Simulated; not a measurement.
# Mn4S2O10, PBE +U: a self-consistent calculation at fixed positions

Program: an electronic-structure code (development build), plane waves with its own PAW datasets. The cell is a known structure type with other elements put in, at an estimated volume. It was generated, and needn't be a real material.

## Input

Lengths are in Å, energies in eV and positions fractional. Keys for the starting density, mixing and convergence are left out.

```yaml
crystal:
  lattice:
    - [4.63693606, 3.12708603, 0.0]
    - [4.63693606, -3.12708603, 0.0]
    - [-0.59243929, -3.12708603, -6.38788673]
  atoms:
    - { symbol: Mn, position: [0.5, 0.0, 0.0], spin: 4.5 }
    - { symbol: Mn, position: [0.0, 0.5, 0.0], spin: 4.5 }
    - { symbol: Mn, position: [0.8539, 0.0721, 0.7818], spin: 4.5 }
    - { symbol: Mn, position: [0.1461, 0.9279, 0.2182], spin: -4.5 }
    - { symbol: S, position: [0.2867, 0.6024, 0.6843] }
    - { symbol: S, position: [0.7133, 0.3976, 0.3157] }
    - { symbol: O, position: [0.4806, 0.7038, 0.7768] }
    - { symbol: O, position: [0.5194, 0.2962, 0.2232] }
    - { symbol: O, position: [0.8354, 0.2947, 0.5407] }
    - { symbol: O, position: [0.1646, 0.7053, 0.4593] }
    - { symbol: O, position: [0.1297, 0.1514, 0.9783] }
    - { symbol: O, position: [0.8703, 0.8486, 0.0217] }
    - { symbol: O, position: [0.4324, 0.301, 0.7502] }
    - { symbol: O, position: [0.9488, 0.3178, 0.2498] }
    - { symbol: O, position: [0.5676, 0.699, 0.2498] }
    - { symbol: O, position: [0.0512, 0.6822, 0.7502] }
kpoints:
  mp_grid: { grid: [4, 4, 3], shift: [0.0, 0.5, 0.0] }
magnetization:
  spin_polarized: true
scf:
  occupations: { method: cold, width: 0.0401 }
hamiltonian:
  pseudopotentials: { kind: paw }
  xc: pbe
  hubbard: { projectors: atomic, sites: [{ species: Mn, l: d, u_eff: 1.16 }] }
total_charge: 2
basis:
  ecutwfc: 420
```

## Result

- Free energy: -23085.2259 eV per cell, -1442.8266 eV per atom (its zero depends on the PAW datasets)
- Energy extrapolated to zero smearing: -23085.2250 eV per cell
- Valence electrons: 130
- k-points at the start of the run: 24
- Spin: collinear
- Total spin moment of the cell: about 8.6 μB

Electrons near each atom are the smooth valence density's integral over a sphere (radii in Å: Mn 1.40, S 1.32, O 0.95). The spheres may overlap, only waves up to 11 Å⁻¹ are summed, and the values aren't ionic charges. The spin moments are the program's own, from other spheres that don't overlap.

| Atom | Electrons | Spin moment, μB |
|---|---|---|
| Mn 1 | 14.71 | 3.45 |
| Mn 2 | 14.71 | 3.45 |
| Mn 3 | 14.75 | 3.56 |
| Mn 4 | 14.77 | -3.56 |
| S 5 | 10.50 | 0.01 |
| S 6 | 10.50 | 0.01 |
| O 7 | 5.95 | 0.03 |
| O 8 | 5.95 | 0.03 |
| O 9 | 6.03 | 0.02 |
| O 10 | 6.03 | -0.01 |
| O 11 | 5.86 | 0.01 |
| O 12 | 5.86 | -0.01 |
| O 13 | 5.98 | 0.04 |
| O 14 | 5.98 | -0.01 |
| O 15 | 5.98 | -0.01 |
| O 16 | 5.98 | 0.04 |

Long-wave Fourier components of the smooth valence density, as its integral over the cell times exp(-iG·r), in electrons:

| h k l | d, Å | Re | Im |
|---|---|---|---|
| 0 0 1 | 6.388 | 30.5 | -0.01 |
| 0 1 0 | 4.888 | 8.59 | 0.01 |
| 1 0 -1 | 4.888 | 8.59 | 0.01 |
| 0 1 1 | 4.715 | 16.0 | -0.02 |
| 1 0 0 | 4.715 | 16.0 | -0.02 |
| 1 1 0 | 4.617 | 10.4 | 0.00 |
| 1 1 -1 | 3.918 | -7.29 | 0.03 |
| 1 1 1 | 3.588 | -48.4 | -0.02 |
| 0 1 -1 | 3.376 | 12.1 | 0.01 |
| 1 0 -2 | 3.376 | 12.1 | 0.01 |
| 0 1 2 | 3.209 | -2.06 | 0.00 |
| 1 0 1 | 3.209 | -2.06 | 0.00 |
| 0 0 2 | 3.194 | -11.7 | 0.02 |
| 1 -1 -1 | 3.127 | 18.9 | 0.00 |

This state isn't known to be the ground state.
